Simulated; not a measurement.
# LaFeO2, a composed functional: a self-consistent calculation at fixed positions

Program: an electronic-structure code (development build), plane waves with its own PAW datasets. The cell is a known structure type with other elements put in, then strained and with its atoms displaced. It was generated, and needn't be a real material.

## Input

Lengths are in Å, energies in eV and positions fractional. Keys for the starting density, mixing and convergence are left out.

```yaml
crystal:
  lattice:
    - [4.075631, -0.069359, -0.096548]
    - [-0.069359, 4.067334, 0.020824]
    - [-0.084059, 0.018131, 3.566984]
  atoms:
    - { symbol: La, position: [0.490112, 0.493377, 0.499338] }
    - { symbol: Fe, position: [0.998514, 0.996055, 0.993784], spin: 4.0 }
    - { symbol: O, position: [0.501107, 0.999876, 0.989559] }
    - { symbol: O, position: [0.000118, 0.48412, 0.000976] }
kpoints:
  mp_grid: { grid: [3, 3, 3], shift: [0, 0, 0] }
magnetization:
  spin_polarized: true
scf:
  occupations: { method: fermi_dirac }
hamiltonian:
  pseudopotentials: { kind: paw }
  xc:
    exchange: pbe
    correlation: pbe
    exx: { coeff: 0.376, omega: 0.254 }
basis:
  ecutwfc: 420
```

## Result

The hybrid ran on the mesh above. Its free energy and density were then corrected to a 5×5×5 mesh, by adding the change that a PBE run showed between the two meshes.

- Free energy: -11874.2076 eV per cell, -2968.5519 eV per atom (its zero depends on the PAW datasets)
- Valence electrons: 39
- k-points at the start of the run: 14
- Spin: collinear
- Total spin moment of the cell: about 3.6 μB

Electrons near each atom are the smooth valence density's integral over a sphere (radii in Å: La 1.40, Fe 1.40, O 0.95). The spheres may overlap, only waves up to 11 Å⁻¹ are summed, and the values aren't ionic charges. The spin moments are the program's own, from other spheres that don't overlap.

| Atom | Electrons | Spin moment, μB |
|---|---|---|
| La 1 | 8.04 | -0.07 |
| Fe 2 | 15.63 | 3.26 |
| O 3 | 5.74 | 0.04 |
| O 4 | 5.74 | 0.04 |

Long-wave Fourier components of the smooth valence density, as its integral over the cell times exp(-iG·r), in electrons:

| h k l | d, Å | Re | Im |
|---|---|---|---|
| 1 0 0 | 4.071 | 7.11 | -0.23 |
| 0 1 0 | 4.065 | 7.13 | -0.44 |
| 0 0 1 | 3.564 | 17.1 | 0.76 |
| 1 -1 0 | 2.926 | 6.16 | 0.38 |
| 1 1 0 | 2.829 | 5.72 | 0.34 |
| 1 0 -1 | 2.746 | 14.1 | 0.22 |
| 0 1 1 | 2.692 | 13.8 | 0.70 |
| 0 1 -1 | 2.668 | 13.7 | -0.76 |
| 1 0 1 | 2.621 | 13.4 | 0.43 |
| 1 -1 -1 | 2.308 | -0.01 | 0.06 |
| 1 1 -1 | 2.245 | 0.17 | -0.37 |
| 1 -1 1 | 2.218 | 0.30 | 0.35 |
| 1 1 1 | 2.188 | 0.32 | -0.06 |
| 2 0 0 | 2.035 | 16.4 | 0.29 |

This state isn't known to be the ground state.
